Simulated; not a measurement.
# KAlSe2O8, LDA with spin-orbit coupling: a self-consistent calculation at fixed positions

Program: an electronic-structure code (development build), plane waves with its own PAW datasets. The cell is a known structure type with other elements put in, then strained and with its atoms displaced. It was generated, and needn't be a real material.

## Input

Lengths are in Å, energies in eV and positions fractional. Keys for the starting density, mixing and convergence are left out.

```yaml
crystal:
  lattice:
    - [4.939925, 0.018422, 0.028731]
    - [-2.454009, 4.006509, 0.046322]
    - [0.048597, 0.11853, 8.114466]
  atoms:
    - { symbol: K, position: [0.003721, 0.992991, 0.996733] }
    - { symbol: Al, position: [0.999156, 0.98755, 0.501118] }
    - { symbol: Se, position: [0.327304, 0.665504, 0.223987] }
    - { symbol: Se, position: [0.676021, 0.338735, 0.773846] }
    - { symbol: O, position: [0.330971, 0.668943, 0.010919] }
    - { symbol: O, position: [0.664248, 0.318576, 0.991394] }
    - { symbol: O, position: [0.324162, 0.339643, 0.319674] }
    - { symbol: O, position: [0.647817, 0.967629, 0.31959] }
    - { symbol: O, position: [0.01606, 0.677707, 0.316263] }
    - { symbol: O, position: [0.35419, 0.326865, 0.68199] }
    - { symbol: O, position: [0.989671, 0.658034, 0.679389] }
    - { symbol: O, position: [0.670384, 0.020315, 0.681828] }
kpoints:
  mp_grid: { grid: [4, 5, 3], shift: [0.0, 0.0, 0.5] }
magnetization:
  noncollinear: true
  spin_orbit: true
scf:
  occupations: { method: fermi_dirac }
hamiltonian:
  pseudopotentials: { kind: paw_fr }
  xc: lda
basis:
  ecutwfc: 420
```

## Result

- Free energy: -17209.3011 eV per cell, -1434.1084 eV per atom (its zero depends on the PAW datasets)
- Energy extrapolated to zero smearing: -17209.3010 eV per cell
- Valence electrons: 92
- k-points at the start of the run: 31
- Spin: spinor wavefunctions, with every site's spin moment under 0.01 μB

Electrons near each atom are the smooth valence density's integral over a sphere (radii in Å: K 1.40, Al 1.40, Se 1.40, O 0.95). The spheres may overlap, only waves up to 11 Å⁻¹ are summed, and the values aren't ionic charges.

| Atom | Electrons |
|---|---|
| K 1 | 7.88 |
| Al 2 | 1.80 |
| Se 3 | 17.31 |
| Se 4 | 17.40 |
| O 5 | 5.58 |
| O 6 | 5.55 |
| O 7 | 5.69 |
| O 8 | 5.68 |
| O 9 | 5.66 |
| O 10 | 5.64 |
| O 11 | 5.74 |
| O 12 | 5.70 |

Long-wave Fourier components of the smooth valence density, as its integral over the cell times exp(-iG·r), in electrons:

| h k l | d, Å | Re | Im |
|---|---|---|---|
| 0 0 1 | 8.111 | 7.52 | 0.09 |
| 1 0 0 | 4.221 | -9.98 | -0.35 |
| 1 -1 0 | 4.193 | -11.6 | -0.83 |
| 0 0 2 | 4.056 | -26.1 | -0.25 |
| 0 1 0 | 4.014 | -10.2 | 0.72 |
| 1 0 1 | 3.784 | -23.9 | -0.15 |
| 1 -1 -1 | 3.733 | -23.9 | 0.42 |
| 1 -1 1 | 3.716 | 20.0 | -0.32 |
| 1 0 -1 | 3.706 | 21.7 | -0.33 |
| 0 1 1 | 3.641 | 21.1 | -0.13 |
| 0 1 -1 | 3.556 | -23.0 | 0.21 |
| 1 0 2 | 2.963 | 4.78 | 0.10 |
| 1 -1 -2 | 2.923 | 5.93 | -0.87 |
| 1 -1 2 | 2.907 | 15.7 | 1.08 |

This state isn't known to be the ground state.
